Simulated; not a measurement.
# I4GaNb, PBE: a self-consistent calculation at fixed positions

Program: an electronic-structure code (development build), plane waves with its own PAW datasets. The cell is a known structure type with other elements put in, at an estimated volume. It was generated, and needn't be a real material.

## Input

Lengths are in Å, energies in eV and positions fractional. Keys for the starting density, mixing and convergence are left out.

```yaml
crystal:
  lattice:
    - [0.0, 6.134254, 0.0]
    - [6.134254, 0.0, 0.0]
    - [3.067127, 3.067127, -5.759442]
  atoms:
    - { symbol: I, position: [0.63705, 0.62495, 0.24778] }
    - { symbol: I, position: [0.37505, 0.88483, 0.75222] }
    - { symbol: I, position: [0.11517, 0.12727, 0.24778] }
    - { symbol: I, position: [0.87273, 0.36295, 0.75222] }
    - { symbol: Ga, position: [0.75, 0.25, 0.5] }
    - { symbol: Nb, position: [0.5, 0.5, 0.0] }
kpoints:
  mp_grid: { grid: [4, 4, 3], shift: [0.5, 0.5, 0.5] }
magnetization:
  spin_polarized: false
scf:
  occupations: { method: fermi_dirac }
  lower_state_search: "off"
hamiltonian:
  pseudopotentials: { kind: paw }
  xc: pbe
basis:
  ecutwfc: 420
```

## Result

- Free energy: -38386.2150 eV per cell, -6397.7025 eV per atom (its zero depends on the PAW datasets)
- Energy extrapolated to zero smearing: -38386.1102 eV per cell
- Valence electrons: 94
- k-points at the start of the run: 24
- Spin: not polarised

Electrons near each atom are the smooth valence density's integral over a sphere (radii in Å: I 1.40, Ga 1.40, Nb 1.40). The spheres may overlap, only waves up to 11 Å⁻¹ are summed, and the values aren't ionic charges.

| Atom | Electrons |
|---|---|
| I 1 | 15.19 |
| I 2 | 15.19 |
| I 3 | 15.19 |
| I 4 | 15.19 |
| Ga 5 | 12.21 |
| Nb 6 | 11.45 |

Long-wave Fourier components of the smooth valence density, as its integral over the cell times exp(-iG·r), in electrons:

| h k l | d, Å | Re | Im |
|---|---|---|---|
| 0 1 0 | 5.414 | -9.13 | -12.8 |
| 0 1 1 | 5.414 | -9.13 | 12.8 |
| 1 0 0 | 5.414 | -9.13 | 12.8 |
| 1 0 1 | 5.414 | -9.13 | -12.8 |
| 1 1 1 | 4.338 | -1.40 | 0.00 |
| 1 -1 0 | 4.338 | -1.40 | 0.00 |
| 1 1 0 | 3.465 | 17.6 | -45.2 |
| 1 -1 1 | 3.465 | 17.6 | -45.2 |
| 1 -1 -1 | 3.465 | 17.6 | 45.2 |
| 1 1 2 | 3.465 | 17.6 | 45.2 |
| 0 1 -1 | 3.255 | -8.28 | 8.18 |
| 1 0 -1 | 3.255 | -8.28 | -8.18 |
| 0 1 2 | 3.255 | -8.28 | -8.18 |
| 1 0 2 | 3.255 | -8.28 | 8.17 |

This state isn't known to be the ground state.
